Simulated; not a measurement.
# Cu2ZnSnS4, PBE with spin-orbit coupling: a self-consistent calculation at fixed positions

Program: an electronic-structure code (development build), plane waves with its own PAW datasets. The cell is strained, with displaced atoms. It was generated, and needn't be a real material.

## Input

Lengths are in Å, energies in eV and positions fractional. Keys for the starting density, mixing and convergence are left out.

```yaml
crystal:
  lattice:
    - [-0.060051, 5.409208, 0.132534]
    - [5.545706, -0.060051, 0.142958]
    - [2.600117, 2.542274, -5.35202]
  atoms:
    - { symbol: Cu, position: [0.023626, 0.029787, 0.994029], spin: 1, spin_axis: [0.40184, 0.3929, -0.82714] }
    - { symbol: Cu, position: [0.759185, 0.287765, 0.490056], spin: 1, spin_axis: [0.40184, 0.3929, -0.82714] }
    - { symbol: Zn, position: [0.266997, 0.750242, 0.483164] }
    - { symbol: Sn, position: [0.523846, 0.537388, 0.975988] }
    - { symbol: S, position: [0.360457, 0.887364, 0.747858] }
    - { symbol: S, position: [0.130493, 0.133661, 0.248716] }
    - { symbol: S, position: [0.867426, 0.363354, 0.78184] }
    - { symbol: S, position: [0.585463, 0.587333, 0.295529] }
kpoints:
  mp_grid: { grid: [4, 4, 4], shift: [0.0, 0.0, 0.5] }
magnetization:
  noncollinear: true
  spin_orbit: true
scf:
  occupations: { method: gaussian, width: 0.0806 }
hamiltonian:
  pseudopotentials: { kind: paw_fr }
  xc: pbe
basis:
  ecutwfc: 420
```

## Result

- Free energy: -26207.4212 eV per cell, -3275.9277 eV per atom (its zero depends on the PAW datasets)
- Energy extrapolated to zero smearing: -26207.4212 eV per cell
- Valence electrons: 88
- k-points at the start of the run: 64
- Spin: spinor wavefunctions, with every site's spin moment under 0.01 μB

Electrons near each atom are the smooth valence density's integral over a sphere (radii in Å: Cu 1.40, Zn 1.40, Sn 1.40, S 1.32). The spheres may overlap, only waves up to 11 Å⁻¹ are summed, and the values aren't ionic charges.

| Atom | Electrons |
|---|---|
| Cu 1 | 18.70 |
| Cu 2 | 18.64 |
| Zn 3 | 11.47 |
| Sn 4 | 12.47 |
| S 5 | 5.43 |
| S 6 | 5.42 |
| S 7 | 5.51 |
| S 8 | 5.62 |

Long-wave Fourier components of the smooth valence density, as its integral over the cell times exp(-iG·r), in electrons:

| h k l | d, Å | Re | Im |
|---|---|---|---|
| 0 0 1 | 5.479 | 0.44 | 0.20 |
| 0 1 0 | 5.051 | 1.69 | -8.47 |
| 1 0 0 | 4.944 | 5.25 | 4.81 |
| 0 1 1 | 4.842 | 9.73 | 4.75 |
| 1 0 1 | 4.754 | 6.94 | -7.93 |
| 1 -1 0 | 3.915 | 0.54 | -0.85 |
| 1 1 1 | 3.822 | -0.29 | -3.82 |
| 1 1 0 | 3.245 | 46.8 | -25.1 |
| 1 -1 1 | 3.187 | 45.5 | -4.77 |
| 1 -1 -1 | 3.183 | 44.8 | 10.8 |
| 0 1 -1 | 3.126 | 10.9 | 3.87 |
| 1 0 -1 | 3.098 | 8.29 | -7.06 |
| 1 1 2 | 3.035 | 46.1 | 4.53 |
| 0 1 2 | 2.978 | 2.88 | -9.52 |

This state isn't known to be the ground state.
